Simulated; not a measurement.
# OH2, r2SCAN: a self-consistent calculation at fixed positions

Program: an electronic-structure code (development build), plane waves with its own PAW datasets. The system is an isolated atom, molecule or cluster in a periodic box.

## Input

Lengths are in Å, energies in eV and positions fractional. Keys for the starting density, mixing and convergence are left out.

```yaml
crystal:
  lattice:
    - [8.073297, 0.0, 0.0]
    - [0.0, 8.252847, 0.0]
    - [0.0, 0.0, 7.667029]
  atoms:
    - { symbol: O, position: [0.55444334, 0.53439581, 0.472679265] }
    - { symbol: H, position: [0.544762117, 0.435863065, 0.530833737] }
    - { symbol: H, position: [0.44555666, 0.564136935, 0.469166263] }
kpoints:
  mp_grid: { grid: [1, 1, 1], shift: [0.0, 0.0, 0.0] }
magnetization:
  spin_polarized: false
scf:
  occupations: { method: fermi_dirac }
  lower_state_search: "off"
hamiltonian:
  pseudopotentials: { kind: paw }
  xc: r2scan
basis:
  ecutwfc: 500
```

## Result

- Free energy: -600.2634 eV per cell, -200.0878 eV per atom (its zero depends on the PAW datasets)
- Energy extrapolated to zero smearing: -600.2634 eV per cell
- Valence electrons: 8
- k-points at the start of the run: 1
- Spin: not polarised

Electrons near each atom are the smooth valence density's integral over a sphere (radii in Å: O 0.95, H 0.66). The spheres may overlap, only waves up to 11 Å⁻¹ are summed, and the values aren't ionic charges.

| Atom | Electrons |
|---|---|
| O 1 | 6.07 |
| H 2 | 1.16 |
| H 3 | 1.21 |

Long-wave Fourier components of the smooth valence density, as its integral over the cell times exp(-iG·r), in electrons:

| h k l | d, Å | Re | Im |
|---|---|---|---|
| 0 1 0 | 8.253 | -7.36 | 1.36 |
| 1 0 0 | 8.073 | -7.17 | 2.08 |
| 0 0 1 | 7.667 | -7.40 | -1.07 |
| 1 1 0 | 5.771 | 6.29 | -3.13 |
| 1 -1 0 | 5.771 | 6.92 | -0.73 |
| 0 1 1 | 5.617 | 7.08 | -0.26 |
| 0 1 -1 | 5.617 | 6.56 | -2.26 |
| 1 0 1 | 5.559 | 6.91 | -0.97 |
| 1 0 -1 | 5.559 | 6.37 | -2.88 |
| 1 1 1 | 4.611 | -6.33 | 2.08 |
| 1 1 -1 | 4.611 | -5.34 | 3.74 |
| 1 -1 1 | 4.611 | -6.44 | -0.28 |
| 1 -1 -1 | 4.611 | -6.40 | 1.62 |
| 0 2 0 | 4.126 | 5.76 | -2.28 |

This state isn't known to be the ground state.
